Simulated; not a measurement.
# PbTiO3, a composed functional: a self-consistent calculation at fixed positions

Program: an electronic-structure code (development build), plane waves with its own PAW datasets. The cell matches entry 2107528 of the Crystallography Open Database, at 0.972 times its volume per atom.

## Input

Lengths are in Å, energies in eV and positions fractional. Keys for the starting density, mixing and convergence are left out.

```yaml
crystal:
  lattice:
    - [3.91310253, 0.0, 0.0]
    - [0.0, 3.91310253, 0.0]
    - [0.0, 0.0, 3.97828293]
  atoms:
    - { symbol: Pb, position: [0.0, 0.0, 0.0] }
    - { symbol: Ti, position: [0.5, 0.5, 0.523], spin: 1.0 }
    - { symbol: O, position: [0.5, 0.5, 0.061] }
    - { symbol: O, position: [0.5, 0.0, 0.563] }
    - { symbol: O, position: [0.0, 0.5, 0.563] }
kpoints:
  mp_grid: { grid: [3, 3, 3], shift: [0, 0, 0] }
magnetization:
  spin_polarized: true
scf:
  occupations: { method: gaussian, width: 0.0855 }
hamiltonian:
  pseudopotentials: { kind: paw }
  xc:
    exchange: pbe
    correlation: pbe
    exx: { coeff: 0.12, omega: 0.142 }
basis:
  ecutwfc: 420
```

## Result

The hybrid ran on the mesh above. Its free energy and density were then corrected to a 5×5×5 mesh, by adding the change that a PBE run showed between the two meshes.

- Free energy: -16113.4917 eV per cell, -3222.6983 eV per atom (its zero depends on the PAW datasets)
- Valence electrons: 44
- k-points at the start of the run: 6
- Spin: collinear, with every site's spin moment under 0.01 μB

Electrons near each atom are the smooth valence density's integral over a sphere (radii in Å: Pb 1.40, Ti 1.40, O 0.95). The spheres may overlap, only waves up to 11 Å⁻¹ are summed, and the values aren't ionic charges.

| Atom | Electrons |
|---|---|
| Pb 1 | 11.80 |
| Ti 2 | 11.98 |
| O 3 | 5.73 |
| O 4 | 5.73 |
| O 5 | 5.73 |

Long-wave Fourier components of the smooth valence density, as its integral over the cell times exp(-iG·r), in electrons:

| h k l | d, Å | Re | Im |
|---|---|---|---|
| 0 0 1 | 3.978 | -3.84 | 3.24 |
| 0 1 0 | 3.913 | -4.33 | 0.00 |
| 1 0 0 | 3.913 | -4.33 | 0.00 |
| 0 1 1 | 2.790 | 9.57 | 0.64 |
| 0 1 -1 | 2.790 | 9.57 | -0.64 |
| 1 0 1 | 2.790 | 9.57 | 0.64 |
| 1 0 -1 | 2.790 | 9.57 | -0.64 |
| 1 1 0 | 2.767 | 9.22 | 0.00 |
| 1 -1 0 | 2.767 | 9.22 | 0.00 |
| 1 1 1 | 2.272 | 9.72 | -3.33 |
| 1 1 -1 | 2.272 | 9.72 | 3.33 |
| 1 -1 1 | 2.272 | 9.72 | -3.33 |
| 1 -1 -1 | 2.272 | 9.72 | 3.33 |
| 0 0 2 | 1.989 | 15.2 | -7.78 |

This state isn't known to be the ground state.
